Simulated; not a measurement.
# VF3K, r2SCAN: a self-consistent calculation at fixed positions

Program: an electronic-structure code (development build), plane waves with its own PAW datasets. The cell is strained, with displaced atoms. It was generated, and needn't be a real material.

## Input

Lengths are in Å, energies in eV and positions fractional. Keys for the starting density, mixing and convergence are left out.

```yaml
crystal:
  lattice:
    - [4.227617, -0.030274, -0.019977]
    - [-0.030274, 4.254521, -0.087704]
    - [-0.019977, -0.087704, 4.23989]
  atoms:
    - { symbol: V, position: [0.451166, 0.530344, 0.50691] }
    - { symbol: F, position: [0.532098, 0.501107, 0.940572] }
    - { symbol: F, position: [0.965447, 0.530267, 0.499449] }
    - { symbol: F, position: [0.482367, 0.035283, 0.528306] }
    - { symbol: K, position: [0.002626, 0.98108, 0.9568] }
kpoints:
  mp_grid: { grid: [4, 4, 4], shift: [0.0, 0.5, 0.0] }
magnetization:
  spin_polarized: false
scf:
  occupations: { method: fermi_dirac }
  lower_state_search: "off"
hamiltonian:
  pseudopotentials: { kind: paw }
  xc: r2scan
basis:
  ecutwfc: 500
```

## Result

- Free energy: -6892.4143 eV per cell, -1378.4829 eV per atom (its zero depends on the PAW datasets)
- Energy extrapolated to zero smearing: -6892.2759 eV per cell
- Valence electrons: 43
- k-points at the start of the run: 32
- Spin: not polarised

Electrons near each atom are the smooth valence density's integral over a sphere (radii in Å: V 1.40, F 0.96, K 1.40). The spheres may overlap, only waves up to 11 Å⁻¹ are summed, and the values aren't ionic charges.

| Atom | Electrons |
|---|---|
| V 1 | 12.28 |
| F 2 | 6.76 |
| F 3 | 6.74 |
| F 4 | 6.73 |
| K 5 | 7.82 |

Long-wave Fourier components of the smooth valence density, as its integral over the cell times exp(-iG·r), in electrons:

| h k l | d, Å | Re | Im |
|---|---|---|---|
| 0 1 0 | 4.252 | -9.78 | 2.52 |
| 0 0 1 | 4.237 | -10.5 | 5.58 |
| 1 0 0 | 4.227 | -9.41 | -1.21 |
| 0 1 -1 | 3.065 | 8.19 | -0.77 |
| 1 -1 0 | 3.020 | 7.49 | -1.77 |
| 1 0 -1 | 3.007 | 7.92 | 4.89 |
| 1 0 1 | 2.978 | 7.60 | 0.93 |
| 1 1 0 | 2.976 | 7.63 | 0.80 |
| 0 1 1 | 2.941 | 7.78 | -0.89 |
| 1 -1 1 | 2.486 | 11.7 | 0.93 |
| 1 1 -1 | 2.478 | 10.7 | -4.13 |
| 1 -1 -1 | 2.433 | 10.3 | -3.63 |
| 1 1 1 | 2.395 | 10.6 | 0.50 |
| 0 2 0 | 2.126 | 21.0 | -5.02 |

This state isn't known to be the ground state.
